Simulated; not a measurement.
# ZrRh, HSE06: a self-consistent calculation at fixed positions

Program: an electronic-structure code (development build), plane waves with its own PAW datasets. The cell matches entry 1523579 of the Crystallography Open Database, at 1.026 times its volume per atom.

## Input

Lengths are in Å, energies in eV and positions fractional. Keys for the starting density, mixing and convergence are left out.

```yaml
crystal:
  lattice:
    - [3.32296975, 0.0, 0.0]
    - [0.0, 3.32296975, 0.0]
    - [0.0, 0.0, 3.32296975]
  atoms:
    - { symbol: Zr, position: [0.5, 0.5, 0.5], spin: 0.0 }
    - { symbol: Rh, position: [0.0, 0.0, 0.0], spin: 1.0 }
kpoints:
  mp_grid: { grid: [5, 5, 5], shift: [0, 0, 0] }
magnetization:
  spin_polarized: true
scf:
  occupations: { method: fermi_dirac, width: 0.122 }
hamiltonian:
  pseudopotentials: { kind: paw }
  xc: hse06
basis:
  ecutwfc: 420
```

## Result

- Free energy: -10592.4914 eV per cell, -5296.2457 eV per atom (its zero depends on the PAW datasets)
- Energy extrapolated to zero smearing: -10592.4611 eV per cell
- Valence electrons: 29
- k-points at the start of the run: 10
- Spin: collinear
- Total spin moment of the cell: about 0.8 μB

Electrons near each atom are the smooth valence density's integral over a sphere (radii in Å: Zr 1.40, Rh 1.40). The spheres may overlap, only waves up to 11 Å⁻¹ are summed, and the values aren't ionic charges. The spin moments are the program's own, from other spheres that don't overlap.

| Atom | Electrons | Spin moment, μB |
|---|---|---|
| Zr 1 | 9.94 | 0.12 |
| Rh 2 | 16.33 | 0.67 |

Long-wave Fourier components of the smooth valence density, as its integral over the cell times exp(-iG·r), in electrons:

| h k l | d, Å | Re | Im |
|---|---|---|---|
| 0 0 1 | 3.323 | 5.11 | 0.00 |
| 0 1 0 | 3.323 | 5.11 | 0.00 |
| 1 0 0 | 3.323 | 5.11 | 0.00 |
| 0 1 1 | 2.350 | 12.4 | 0.00 |
| 0 1 -1 | 2.350 | 12.4 | 0.00 |
| 1 0 1 | 2.350 | 12.4 | 0.00 |
| 1 0 -1 | 2.350 | 12.4 | 0.00 |
| 1 1 0 | 2.350 | 12.4 | 0.00 |
| 1 -1 0 | 2.350 | 12.4 | 0.00 |
| 1 1 1 | 1.919 | 3.22 | 0.00 |
| 1 1 -1 | 1.919 | 3.22 | 0.00 |
| 1 -1 1 | 1.919 | 3.22 | 0.00 |
| 1 -1 -1 | 1.919 | 3.22 | 0.00 |
| 0 0 2 | 1.661 | 6.73 | 0.00 |

This state isn't known to be the ground state.
